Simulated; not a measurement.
# Na2Au2O4, r2SCAN: a self-consistent calculation at fixed positions

Program: an electronic-structure code (development build), plane waves with its own PAW datasets. The cell matches entry 8101055 of the Crystallography Open Database, at 0.988 times its volume per atom.

## Input

Lengths are in Å, energies in eV and positions fractional. Keys for the starting density, mixing and convergence are left out.

```yaml
crystal:
  lattice:
    - [3.880542, 0.0, 0.0]
    - [1.940271, -5.66452, 0.0]
    - [0.0, 0.0, -5.663025]
  atoms:
    - { symbol: Na, position: [0.312, 0.376, 0.75] }
    - { symbol: Na, position: [0.688, 0.624, 0.25] }
    - { symbol: Au, position: [0.984, 0.032, 0.75] }
    - { symbol: Au, position: [0.016, 0.968, 0.25] }
    - { symbol: O, position: [0.118, 0.764, 0.0] }
    - { symbol: O, position: [0.882, 0.236, 0.5] }
    - { symbol: O, position: [0.882, 0.236, 0.0] }
    - { symbol: O, position: [0.118, 0.764, 0.5] }
kpoints:
  mp_grid: { grid: [5, 3, 3], shift: [0.5, 0.5, 0.0] }
magnetization:
  spin_polarized: false
scf:
  occupations: { method: fermi_dirac }
  lower_state_search: "off"
hamiltonian:
  pseudopotentials: { kind: paw }
  xc: r2scan
basis:
  ecutwfc: 500
```

## Result

- Free energy: -31572.6050 eV per cell, -3946.5756 eV per atom (its zero depends on the PAW datasets)
- Energy extrapolated to zero smearing: -31572.6050 eV per cell
- Valence electrons: 80
- k-points at the start of the run: 16
- Spin: not polarised

Electrons near each atom are the smooth valence density's integral over a sphere (radii in Å: Na 1.40, Au 1.40, O 0.95). The spheres may overlap, only waves up to 11 Å⁻¹ are summed, and the values aren't ionic charges.

| Atom | Electrons |
|---|---|
| Na 1 | 8.30 |
| Na 2 | 8.30 |
| Au 3 | 18.73 |
| Au 4 | 18.73 |
| O 5 | 5.77 |
| O 6 | 5.77 |
| O 7 | 5.77 |
| O 8 | 5.77 |

Long-wave Fourier components of the smooth valence density, as the integral over the cell of the density times exp(-iG·r), in electrons:

| h k l | d, Å | Re | Im |
|---|---|---|---|
| 0 1 0 | 5.665 | 22.3 | 0.00 |
| 0 1 1 | 4.005 | 16.0 | 0.00 |
| 0 1 -1 | 4.005 | -16.0 | 0.00 |
| 1 0 0 | 3.671 | 35.7 | 0.00 |
| 1 1 0 | 3.671 | 35.7 | 0.00 |
| 1 0 1 | 3.080 | 10.1 | 0.00 |
| 1 0 -1 | 3.080 | -10.1 | 0.00 |
| 1 1 1 | 3.080 | -10.1 | 0.00 |
| 1 1 -1 | 3.080 | 10.1 | 0.00 |
| 0 2 0 | 2.832 | 3.34 | 0.00 |
| 0 0 2 | 2.832 | -17.7 | 0.00 |
| 1 2 0 | 2.706 | 21.6 | 0.00 |
| 1 -1 0 | 2.706 | 21.6 | 0.00 |
| 0 2 1 | 2.533 | -4.59 | 0.00 |

This state isn't known to be the ground state.
